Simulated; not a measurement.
# SeNd, PBE: a self-consistent calculation at fixed positions

Program: an electronic-structure code (development build), plane waves with its own PAW datasets. The cell is disordered. It was generated, and needn't be a real material.

## Input

Lengths are in Å, energies in eV and positions fractional. Keys for the starting density, mixing and convergence are left out.

```yaml
crystal:
  lattice:
    - [4.195916, 0.495049, 0.233321]
    - [-0.495826, 3.691751, -0.048627]
    - [-0.123033, -0.135194, 3.51051]
  atoms:
    - { symbol: Se, position: [0.506538, 0.762051, 0.192292] }
    - { symbol: Nd, position: [0.116009, 0.25493, 0.699395] }
kpoints:
  mp_grid: { grid: [4, 5, 5], shift: [0.0, 0.5, 0.5] }
magnetization:
  spin_polarized: false
scf:
  occupations: { method: fermi_dirac }
  lower_state_search: "off"
hamiltonian:
  pseudopotentials: { kind: paw }
  xc: pbe
basis:
  ecutwfc: 420
```

## Result

- Free energy: -12801.2832 eV per cell, -6400.6416 eV per atom (its zero depends on the PAW datasets)
- Energy extrapolated to zero smearing: -12800.9461 eV per cell
- Valence electrons: 30
- k-points at the start of the run: 51
- Spin: not polarised

Electrons near each atom are the smooth valence density's integral over a sphere (radii in Å: Se 1.40, Nd 1.40). The spheres may overlap, only waves up to 11 Å⁻¹ are summed, and the values aren't ionic charges.

| Atom | Electrons |
|---|---|
| Se 1 | 15.05 |
| Nd 2 | 11.56 |

Long-wave Fourier components of the smooth valence density, as the integral over the cell of the density times exp(-iG·r), in electrons:

| h k l | d, Å | Re | Im |
|---|---|---|---|
| 1 0 0 | 4.230 | -6.22 | -5.68 |
| 0 1 0 | 3.721 | 0.68 | 4.07 |
| 0 0 1 | 3.511 | 1.83 | -3.84 |
| 1 -1 0 | 2.816 | 3.56 | 15.1 |
| 1 1 0 | 2.772 | -5.31 | -14.6 |
| 1 0 1 | 2.722 | -0.91 | 14.9 |
| 1 0 -1 | 2.682 | -8.84 | -12.1 |
| 0 1 -1 | 2.615 | -14.0 | 6.03 |
| 0 1 1 | 2.497 | 13.9 | 4.10 |
| 1 -1 1 | 2.247 | 4.06 | 4.85 |
| 1 1 -1 | 2.202 | 5.59 | -0.38 |
| 1 -1 -1 | 2.150 | -5.78 | -0.56 |
| 1 1 1 | 2.150 | -4.55 | -3.61 |
| 2 0 0 | 2.115 | 8.59 | -4.36 |

This state isn't known to be the ground state. Spin polarisation was switched off, and a magnetic state may lie much lower.
